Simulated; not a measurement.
# Bi2IC4Lu, r2SCAN: a self-consistent calculation at fixed positions

Program: an electronic-structure code (development build), plane waves with its own PAW datasets. The cell is a known structure type with other elements put in, then strained and with its atoms displaced. It was generated, and needn't be a real material.

## Input

Lengths are in Å, energies in eV and positions fractional. Keys for the starting density, mixing and convergence are left out.

```yaml
crystal:
  lattice:
    - [3.864124, -0.04053, 0.018568]
    - [-0.04053, 3.91742, -0.013352]
    - [0.045776, -0.032917, 9.47914]
  atoms:
    - { symbol: Bi, position: [0.524337, 0.486401, 0.75023] }
    - { symbol: Bi, position: [0.532326, 0.478167, 0.234666] }
    - { symbol: I, position: [0.99064, 0.982961, 0.498312] }
    - { symbol: C, position: [0.509773, 0.950547, 0.860873] }
    - { symbol: C, position: [0.00733, 0.526773, 0.872053] }
    - { symbol: C, position: [0.485853, 0.986853, 0.111893] }
    - { symbol: C, position: [0.022317, 0.485344, 0.149426] }
    - { symbol: Lu, position: [0.965067, 0.030012, 0.996728] }
kpoints:
  mp_grid: { grid: [5, 5, 2], shift: [0.0, 0.5, 0.5] }
magnetization:
  spin_polarized: false
scf:
  occupations: { method: fermi_dirac }
  lower_state_search: "off"
hamiltonian:
  pseudopotentials: { kind: paw }
  xc: r2scan
basis:
  ecutwfc: 500
```

## Result

- Free energy: -48086.7141 eV per cell, -6010.8393 eV per atom (its zero depends on the PAW datasets)
- Energy extrapolated to zero smearing: -48086.6356 eV per cell
- Valence electrons: 88
- k-points at the start of the run: 25
- Spin: not polarised

Electrons near each atom are the smooth valence density's integral over a sphere (radii in Å: Bi 1.40, I 1.40, C 1.06, Lu 1.40). The spheres may overlap, only waves up to 11 Å⁻¹ are summed, and the values aren't ionic charges.

| Atom | Electrons |
|---|---|
| Bi 1 | 13.05 |
| Bi 2 | 13.15 |
| I 3 | 15.11 |
| C 4 | 3.67 |
| C 5 | 3.67 |
| C 6 | 3.71 |
| C 7 | 3.76 |
| Lu 8 | 23.54 |

Long-wave Fourier components of the smooth valence density, as its integral over the cell times exp(-iG·r), in electrons:

| h k l | d, Å | Re | Im |
|---|---|---|---|
| 0 0 1 | 9.479 | 19.3 | 0.51 |
| 0 0 2 | 4.739 | 11.4 | -0.83 |
| 0 1 0 | 3.917 | 11.7 | -3.23 |
| 1 0 0 | 3.863 | 12.0 | 7.81 |
| 0 1 -1 | 3.628 | 7.89 | -4.69 |
| 0 1 1 | 3.611 | 5.02 | -3.38 |
| 1 0 1 | 3.590 | 5.56 | 2.80 |
| 1 0 -1 | 3.566 | 5.87 | 3.64 |
| 0 0 3 | 3.159 | -2.86 | 0.35 |
| 0 1 -2 | 3.029 | 44.9 | -2.61 |
| 0 1 2 | 3.009 | 42.1 | 1.69 |
| 1 0 2 | 3.009 | 41.2 | 4.20 |
| 1 0 -2 | 2.981 | 41.7 | -0.85 |
| 1 -1 0 | 2.780 | 29.9 | 2.98 |

This state isn't known to be the ground state.
